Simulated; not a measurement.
# LaZrC3, PBE: a self-consistent calculation at fixed positions

Program: an electronic-structure code (development build), plane waves with its own PAW datasets. The cell is a known structure type with other elements put in, then strained and with its atoms displaced. It was generated, and needn't be a real material.

## Input

Lengths are in Å, energies in eV and positions fractional. Keys for the starting density, mixing and convergence are left out.

```yaml
crystal:
  lattice:
    - [4.189861, -0.024855, -0.090267]
    - [-0.024855, 4.060363, -0.094639]
    - [-0.090267, -0.094639, 4.167702]
  atoms:
    - { symbol: La, position: [0.993147, 0.99581, 0.012161] }
    - { symbol: Zr, position: [0.505282, 0.516318, 0.501867] }
    - { symbol: C, position: [0.496813, 0.496574, 0.01303] }
    - { symbol: C, position: [0.001223, 0.500813, 0.518383] }
    - { symbol: C, position: [0.503211, 0.003637, 0.505222] }
kpoints:
  mp_grid: { grid: [4, 5, 4], shift: [0.0, 0.0, 0.0] }
magnetization:
  spin_polarized: false
scf:
  occupations: { method: gaussian, width: 0.1807 }
  lower_state_search: "off"
hamiltonian:
  pseudopotentials: { kind: paw }
  xc: pbe
basis:
  ecutwfc: 420
```

## Result

- Free energy: -11181.8642 eV per cell, -2236.3728 eV per atom (its zero depends on the PAW datasets)
- Energy extrapolated to zero smearing: -11181.8375 eV per cell
- Valence electrons: 35
- k-points at the start of the run: 42
- Spin: not polarised

Electrons near each atom are the smooth valence density's integral over a sphere (radii in Å: La 1.40, Zr 1.40, C 1.06). The spheres may overlap, only waves up to 11 Å⁻¹ are summed, and the values aren't ionic charges.

| Atom | Electrons |
|---|---|
| La 1 | 8.19 |
| Zr 2 | 11.26 |
| C 3 | 3.66 |
| C 4 | 3.64 |
| C 5 | 3.71 |

Long-wave Fourier components of the smooth valence density, as its integral over the cell times exp(-iG·r), in electrons:

| h k l | d, Å | Re | Im |
|---|---|---|---|
| 1 0 0 | 4.187 | -4.99 | 0.52 |
| 0 0 1 | 4.161 | -4.99 | -0.18 |
| 0 1 0 | 4.057 | -4.93 | 0.87 |
| 1 0 -1 | 3.018 | 7.75 | -0.12 |
| 0 1 -1 | 2.975 | 7.54 | -0.16 |
| 1 -1 0 | 2.933 | 7.40 | 0.47 |
| 1 1 0 | 2.894 | 7.18 | -0.31 |
| 1 0 1 | 2.889 | 7.21 | -0.08 |
| 0 1 1 | 2.840 | 6.95 | -0.83 |
| 1 1 -1 | 2.450 | 3.40 | 1.35 |
| 1 -1 1 | 2.401 | 3.24 | -0.82 |
| 1 -1 -1 | 2.394 | 3.20 | 0.27 |
| 1 1 1 | 2.308 | 2.92 | 0.20 |
| 2 0 0 | 2.093 | 9.04 | -0.10 |

This state isn't known to be the ground state.
